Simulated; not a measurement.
# Ru3YbB2, PBE: a self-consistent calculation at fixed positions

Program: an electronic-structure code (development build), plane waves with its own PAW datasets. The cell is a known structure type with other elements put in, at an estimated volume. It was generated, and needn't be a real material.

## Input

Lengths are in Å, energies in eV and positions fractional. Keys for the starting density, mixing and convergence are left out.

```yaml
crystal:
  lattice:
    - [2.720294, 4.711683, 0.0]
    - [-2.720294, 4.711683, 0.0]
    - [0.0, 0.0, 3.000742]
  atoms:
    - { symbol: Ru, position: [0.5, 0.5, 0.5] }
    - { symbol: Ru, position: [0.5, 0.0, 0.5] }
    - { symbol: Ru, position: [0.0, 0.5, 0.5] }
    - { symbol: Yb, position: [0.0, 0.0, 0.0] }
    - { symbol: B, position: [0.3333, 0.3334, 0.0] }
    - { symbol: B, position: [0.6666, 0.6667, 0.0] }
kpoints:
  mp_grid: { grid: [4, 4, 6], shift: [0.0, 0.0, 0.5] }
magnetization:
  spin_polarized: false
scf:
  occupations: { method: fermi_dirac, width: 0.0255 }
  lower_state_search: "off"
hamiltonian:
  pseudopotentials: { kind: paw }
  xc: pbe
basis:
  ecutwfc: 420
```

## Result

- Free energy: -31744.9353 eV per cell, -5290.8226 eV per atom (its zero depends on the PAW datasets)
- Energy extrapolated to zero smearing: -31744.9248 eV per cell
- Valence electrons: 78
- k-points at the start of the run: 21
- Spin: not polarised

Electrons near each atom are the smooth valence density's integral over a sphere (radii in Å: Ru 1.40, Yb 1.40, B 1.15). The spheres may overlap, only waves up to 11 Å⁻¹ are summed, and the values aren't ionic charges.

| Atom | Electrons |
|---|---|
| Ru 1 | 15.56 |
| Ru 2 | 15.56 |
| Ru 3 | 15.56 |
| Yb 4 | 22.16 |
| B 5 | 3.23 |
| B 6 | 3.23 |

Long-wave Fourier components of the smooth valence density, as its integral over the cell times exp(-iG·r), in electrons:

| h k l | d, Å | Re | Im |
|---|---|---|---|
| 0 1 0 | 4.712 | 5.05 | 0.00 |
| 1 0 0 | 4.712 | 5.05 | 0.00 |
| 1 1 0 | 4.712 | 5.05 | 0.00 |
| 0 0 1 | 3.001 | -9.76 | 0.00 |
| 1 -1 0 | 2.720 | 8.82 | 0.00 |
| 1 2 0 | 2.720 | 8.82 | 0.00 |
| 2 1 0 | 2.720 | 8.82 | 0.00 |
| 0 1 1 | 2.531 | 21.7 | 0.00 |
| 0 1 -1 | 2.531 | 21.7 | 0.00 |
| 1 0 1 | 2.531 | 21.7 | 0.00 |
| 1 0 -1 | 2.531 | 21.7 | 0.00 |
| 1 1 1 | 2.531 | 21.7 | 0.00 |
| 1 1 -1 | 2.531 | 21.7 | 0.00 |
| 0 2 0 | 2.356 | 35.0 | 0.00 |

This state isn't known to be the ground state.
